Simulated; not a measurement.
# Ir4Sb4S4, PBE: a self-consistent calculation at fixed positions

Program: an electronic-structure code (development build), plane waves with its own PAW datasets. The cell is disordered. It was generated, and needn't be a real material.

## Input

Lengths are in Å, energies in eV and positions fractional. Keys for the starting density, mixing and convergence are left out.

```yaml
crystal:
  lattice:
    - [6.048185, 0.303427, -0.192033]
    - [0.928388, 5.86798, 0.29372]
    - [0.412702, 1.047524, 6.326324]
  atoms:
    - { symbol: Ir, position: [0.71095, 0.156859, 0.074522] }
    - { symbol: Ir, position: [0.808007, 0.595594, 0.085018] }
    - { symbol: Ir, position: [0.268345, 0.697872, 0.624971] }
    - { symbol: Ir, position: [0.261722, 0.411228, 0.016618] }
    - { symbol: Sb, position: [0.917524, 0.125134, 0.462044] }
    - { symbol: Sb, position: [0.610577, 0.947677, 0.754765] }
    - { symbol: Sb, position: [0.377923, 0.092907, 0.381603] }
    - { symbol: Sb, position: [0.289701, 0.858737, 0.071636] }
    - { symbol: S, position: [0.041527, 0.200263, 0.812119] }
    - { symbol: S, position: [0.490266, 0.492902, 0.343044] }
    - { symbol: S, position: [0.745045, 0.776592, 0.419564] }
    - { symbol: S, position: [0.103167, 0.485162, 0.38345] }
kpoints:
  mp_grid: { grid: [3, 3, 3], shift: [0.0, 0.5, 0.0] }
magnetization:
  spin_polarized: false
scf:
  occupations: { method: fermi_dirac }
  lower_state_search: "off"
hamiltonian:
  pseudopotentials: { kind: paw }
  xc: pbe
basis:
  ecutwfc: 420
```

## Result

- Free energy: -77276.6135 eV per cell, -6439.7178 eV per atom (its zero depends on the PAW datasets)
- Energy extrapolated to zero smearing: -77276.4667 eV per cell
- Valence electrons: 152
- k-points at the start of the run: 14
- Spin: not polarised

Electrons near each atom are the smooth valence density's integral over a sphere (radii in Å: Ir 1.40, Sb 1.40, S 1.32). The spheres may overlap, only waves up to 11 Å⁻¹ are summed, and the values aren't ionic charges.

| Atom | Electrons |
|---|---|
| Ir 1 | 15.84 |
| Ir 2 | 15.81 |
| Ir 3 | 15.82 |
| Ir 4 | 15.91 |
| Sb 5 | 13.28 |
| Sb 6 | 13.29 |
| Sb 7 | 13.51 |
| Sb 8 | 13.15 |
| S 9 | 5.34 |
| S 10 | 5.50 |
| S 11 | 5.47 |
| S 12 | 5.56 |

Long-wave Fourier components of the smooth valence density, as its integral over the cell times exp(-iG·r), in electrons:

| h k l | d, Å | Re | Im |
|---|---|---|---|
| 0 0 1 | 6.269 | 11.6 | -14.9 |
| 1 0 0 | 5.932 | -8.61 | -7.56 |
| 0 1 0 | 5.686 | 11.1 | -0.33 |
| 0 1 1 | 4.753 | -26.1 | 3.42 |
| 1 1 0 | 4.588 | -2.54 | 5.61 |
| 1 0 -1 | 4.317 | -8.38 | 8.08 |
| 1 0 1 | 4.301 | 1.20 | 5.37 |
| 1 1 1 | 4.047 | -13.4 | 7.77 |
| 0 1 -1 | 3.821 | -2.14 | -8.43 |
| 1 -1 0 | 3.748 | -20.3 | 17.4 |
| 1 -1 -1 | 3.444 | 16.8 | -1.39 |
| 1 1 -1 | 3.433 | -3.77 | 0.96 |
| 0 0 2 | 3.135 | 25.4 | -13.7 |
| 0 1 2 | 3.036 | 12.3 | 1.43 |

This state isn't known to be the ground state.
